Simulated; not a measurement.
# K2NaF6Mo, PBE: a self-consistent calculation at fixed positions

Program: an electronic-structure code (development build), plane waves with its own PAW datasets. The cell is a slab in vacuum. It was generated, and needn't be a real material.

## Input

Lengths are in Å, energies in eV and positions fractional. Keys for the starting density, mixing and convergence are left out.

```yaml
crystal:
  lattice:
    - [5.978733, 0.0, 0.0]
    - [2.965954, -5.136572, 0.0]
    - [0.0, 0.0, 16.982419]
  atoms:
    - { symbol: K, position: [0.553709, 0.547962, 0.244221] }
    - { symbol: K, position: [0.863402, 0.866048, 0.106503] }
    - { symbol: Na, position: [0.570334, 0.509907, 0.036674] }
    - { symbol: F, position: [0.364031, 0.375033, 0.104772] }
    - { symbol: F, position: [0.543601, 0.021339, 0.249264] }
    - { symbol: F, position: [0.048992, 0.048119, 0.239249] }
    - { symbol: F, position: [0.895554, 0.378063, 0.109592] }
    - { symbol: F, position: [0.072604, 0.513738, 0.239247] }
    - { symbol: F, position: [0.36658, 0.901078, 0.109941] }
    - { symbol: Mo, position: [0.183645, 0.227403, 0.172133] }
kpoints:
  mp_grid: { grid: [4, 4, 1], shift: [0.5, 0.0, 0.0] }
magnetization:
  spin_polarized: false
scf:
  occupations: { method: fermi_dirac }
  lower_state_search: "off"
hamiltonian:
  pseudopotentials: { kind: paw }
  xc: pbe
basis:
  ecutwfc: 420
```

## Result

- Free energy: -14373.8068 eV per cell, -1437.3807 eV per atom (its zero depends on the PAW datasets)
- Energy extrapolated to zero smearing: -14373.5971 eV per cell
- Valence electrons: 83
- k-points at the start of the run: 8
- Spin: not polarised

Electrons near each atom are the smooth valence density's integral over a sphere (radii in Å: K 1.40, Na 1.40, F 0.96, Mo 1.40). The spheres may overlap, only waves up to 11 Å⁻¹ are summed, and the values aren't ionic charges.

| Atom | Electrons |
|---|---|
| K 1 | 7.80 |
| K 2 | 7.81 |
| Na 3 | 8.41 |
| F 4 | 6.73 |
| F 5 | 6.65 |
| F 6 | 6.70 |
| F 7 | 6.82 |
| F 8 | 6.74 |
| F 9 | 6.73 |
| Mo 10 | 13.37 |

Long-wave Fourier components of the smooth valence density, as the integral over the cell of the density times exp(-iG·r), in electrons:

| h k l | d, Å | Re | Im |
|---|---|---|---|
| 0 0 1 | 16.982 | 39.3 | -62.3 |
| 0 0 2 | 8.491 | -22.0 | -44.7 |
| 0 0 3 | 5.661 | -20.8 | -1.24 |
| 1 0 0 | 5.178 | -2.39 | -8.00 |
| 1 1 0 | 5.157 | -6.25 | -10.9 |
| 0 1 0 | 5.137 | -5.78 | -10.6 |
| 1 0 1 | 4.952 | -12.4 | -4.24 |
| 1 0 -1 | 4.952 | 5.49 | -0.09 |
| 1 1 1 | 4.935 | -7.53 | 3.20 |
| 1 1 -1 | 4.935 | 7.76 | -15.0 |
| 0 1 1 | 4.917 | -16.1 | -4.50 |
| 0 1 -1 | 4.917 | 2.88 | -4.89 |
| 1 0 2 | 4.421 | -14.9 | 6.28 |
| 1 0 -2 | 4.421 | -0.19 | 10.7 |

This state isn't known to be the ground state.
